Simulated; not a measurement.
# K2Tb2S3, a composed functional: a self-consistent calculation at fixed positions

Program: an electronic-structure code (development build), plane waves with its own PAW datasets. The cell is a crystal's, with a point defect. It was generated, and needn't be a real material.

## Input

Lengths are in Å, energies in eV and positions fractional. Keys for the starting density, mixing and convergence are left out.

```yaml
crystal:
  lattice:
    - [6.153898, 3.556092, -0.017124]
    - [-2.037345, 3.531922, 0.035465]
    - [-2.091658, 1.219671, 7.34719]
  atoms:
    - { symbol: K, position: [0.995786, 0.006355, 0.999669] }
    - { symbol: K, position: [0.502579, 0.495226, 0.996436] }
    - { symbol: Tb, position: [0.249104, 0.251388, 0.496355] }
    - { symbol: Tb, position: [0.747244, 0.748617, 0.496407] }
    - { symbol: S, position: [0.616464, 0.143714, 0.702834] }
    - { symbol: S, position: [0.379174, 0.827351, 0.297449] }
    - { symbol: S, position: [0.883801, 0.358283, 0.291333] }
kpoints:
  mp_grid: { grid: [3, 5, 3], shift: [0.0, 0.0, 0.5] }
magnetization:
  spin_polarized: false
scf:
  occupations: { method: fermi_dirac, width: 0.0275 }
  lower_state_search: standard
hamiltonian:
  pseudopotentials: { kind: paw }
  xc: { exchange: r2scan, correlation: pbesol }
total_charge: -1
basis:
  ecutwfc: 500
```

## Result

- Free energy: -25748.4029 eV per cell, -3678.3433 eV per atom (its zero depends on the PAW datasets)
- Energy extrapolated to zero smearing: -25748.3654 eV per cell
- Valence electrons: 75
- k-points at the start of the run: 23
- Spin: not polarised

Electrons near each atom are the smooth valence density's integral over a sphere (radii in Å: K 1.40, Tb 1.40, S 1.32). The spheres may overlap, only waves up to 11 Å⁻¹ are summed, and the values aren't ionic charges.

| Atom | Electrons |
|---|---|
| K 1 | 7.87 |
| K 2 | 7.87 |
| Tb 3 | 16.79 |
| Tb 4 | 16.80 |
| S 5 | 5.47 |
| S 6 | 5.48 |
| S 7 | 5.47 |

Long-wave Fourier components of the smooth valence density, as its integral over the cell times exp(-iG·r), in electrons:

| h k l | d, Å | Re | Im |
|---|---|---|---|
| 0 0 1 | 7.326 | -23.0 | -5.62 |
| 1 0 0 | 7.011 | -3.91 | 3.66 |
| 1 0 -1 | 5.540 | 4.39 | 3.16 |
| 1 0 1 | 4.694 | -1.58 | -3.73 |
| 0 1 1 | 3.946 | 2.84 | 2.92 |
| 0 1 0 | 3.910 | 1.41 | -2.90 |
| 0 0 2 | 3.663 | 28.8 | 3.23 |
| 2 0 0 | 3.506 | -13.4 | 2.74 |
| 1 -1 -1 | 3.500 | -13.6 | -3.00 |
| 1 0 -2 | 3.490 | 0.24 | -2.54 |
| 1 1 0 | 3.486 | -13.0 | -3.39 |
| 2 0 -1 | 3.386 | 26.5 | -0.66 |
| 1 1 1 | 3.380 | 26.5 | 0.96 |
| 1 -1 0 | 3.348 | 26.5 | 1.38 |

This state isn't known to be the ground state.
